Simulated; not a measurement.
# P14In14, a composed functional: a self-consistent calculation at fixed positions

Program: an electronic-structure code (development build), plane waves with its own PAW datasets. The cell is a slab in vacuum. It was generated, and needn't be a real material.

## Input

Lengths are in Å, energies in eV and positions fractional. Keys for the starting density, mixing and convergence are left out.

```yaml
crystal:
  lattice:
    - [3.9832, 0.0, 0.0]
    - [1.979887, 3.418504, 0.0]
    - [0.0, 0.0, 58.230351]
  atoms:
    - { symbol: P, position: [0.541972, 0.57726, 0.012856] }
    - { symbol: P, position: [0.925801, 0.874043, 0.073223] }
    - { symbol: P, position: [0.27573, 0.235893, 0.125734] }
    - { symbol: P, position: [0.585868, 0.60447, 0.183266] }
    - { symbol: P, position: [0.938499, 0.891672, 0.235934] }
    - { symbol: P, position: [0.297916, 0.194989, 0.293966] }
    - { symbol: P, position: [0.626912, 0.522818, 0.348662] }
    - { symbol: P, position: [0.031722, 0.833201, 0.404291] }
    - { symbol: P, position: [0.319408, 0.224714, 0.459228] }
    - { symbol: P, position: [0.644002, 0.532805, 0.5153] }
    - { symbol: P, position: [0.029382, 0.854262, 0.575966] }
    - { symbol: P, position: [0.422613, 0.230756, 0.630331] }
    - { symbol: P, position: [0.717026, 0.531131, 0.687216] }
    - { symbol: P, position: [0.041487, 0.919965, 0.737706] }
    - { symbol: In, position: [0.27199, 0.244706, 0.041755] }
    - { symbol: In, position: [0.624997, 0.560423, 0.097618] }
    - { symbol: In, position: [0.97033, 0.90431, 0.150491] }
    - { symbol: In, position: [0.27334, 0.27263, 0.210009] }
    - { symbol: In, position: [0.61783, 0.591326, 0.267937] }
    - { symbol: In, position: [0.904113, 0.909537, 0.320748] }
    - { symbol: In, position: [0.298781, 0.257047, 0.377149] }
    - { symbol: In, position: [0.645662, 0.52282, 0.43102] }
    - { symbol: In, position: [0.053816, 0.867597, 0.49039] }
    - { symbol: In, position: [0.325896, 0.173116, 0.54799] }
    - { symbol: In, position: [0.654884, 0.530307, 0.601516] }
    - { symbol: In, position: [0.06166, 0.88874, 0.655274] }
    - { symbol: In, position: [0.394771, 0.137849, 0.712624] }
    - { symbol: In, position: [0.672587, 0.512701, 0.768138] }
kpoints:
  mp_grid: { grid: [5, 5, 1], shift: [0.5, 0.5, 0.0] }
magnetization:
  spin_polarized: false
scf:
  occupations: { method: cold, width: 0.0759 }
  lower_state_search: "off"
hamiltonian:
  pseudopotentials: { kind: paw }
  xc: { exchange: { pbe: 0.42, rpw86: 0.58 }, correlation: pbe }
basis:
  ecutwfc: 420
```

## Result

- Free energy: -89442.7375 eV per cell, -3194.3835 eV per atom (its zero depends on the PAW datasets)
- Energy extrapolated to zero smearing: -89442.7375 eV per cell
- Valence electrons: 252
- k-points at the start of the run: 13
- Spin: not polarised

Electrons near each atom are the smooth valence density's integral over a sphere (radii in Å: P 1.39, In 1.40). The spheres may overlap, only waves up to 11 Å⁻¹ are summed, and the values aren't ionic charges.

| Atom | Electrons |
|---|---|
| P 1 | 3.99 |
| P 2 | 4.41 |
| P 3 | 4.46 |
| P 4 | 4.29 |
| P 5 | 4.35 |
| P 6 | 4.49 |
| P 7 | 4.39 |
| P 8 | 4.47 |
| P 9 | 4.30 |
| P 10 | 4.39 |
| P 11 | 4.46 |
| P 12 | 4.51 |
| P 13 | 4.37 |
| P 14 | 4.47 |
| In 15 | 11.33 |
| In 16 | 11.45 |
| In 17 | 11.38 |
| In 18 | 11.44 |
| In 19 | 11.38 |
| In 20 | 11.42 |
| In 21 | 11.43 |
| In 22 | 11.40 |
| In 23 | 11.41 |
| In 24 | 11.32 |
| In 25 | 11.47 |
| In 26 | 11.38 |
| In 27 | 11.52 |
| In 28 | 11.32 |

Long-wave Fourier components of the smooth valence density, as its integral over the cell times exp(-iG·r), in electrons:

| h k l | d, Å | Re | Im |
|---|---|---|---|
| 0 0 1 | 58.230 | -51.6 | -38.6 |
| 0 0 2 | 29.115 | -14.6 | -48.5 |
| 0 0 3 | 19.410 | 13.1 | -28.5 |
| 0 0 4 | 14.558 | 5.64 | -6.84 |
| 0 0 5 | 11.646 | -6.03 | 0.64 |
| 0 0 6 | 9.705 | -13.1 | -7.02 |
| 0 0 7 | 8.319 | -0.81 | -13.2 |
| 0 0 8 | 7.279 | 5.16 | -7.29 |
| 0 0 9 | 6.470 | 0.59 | 0.98 |
| 0 0 10 | 5.823 | -0.55 | -3.47 |
| 0 0 11 | 5.294 | -10.1 | -9.40 |
| 0 0 12 | 4.853 | -5.82 | -5.34 |
| 0 0 13 | 4.479 | -2.47 | -4.57 |
| 0 0 14 | 4.159 | 9.22 | 3.82 |

This state isn't known to be the ground state.
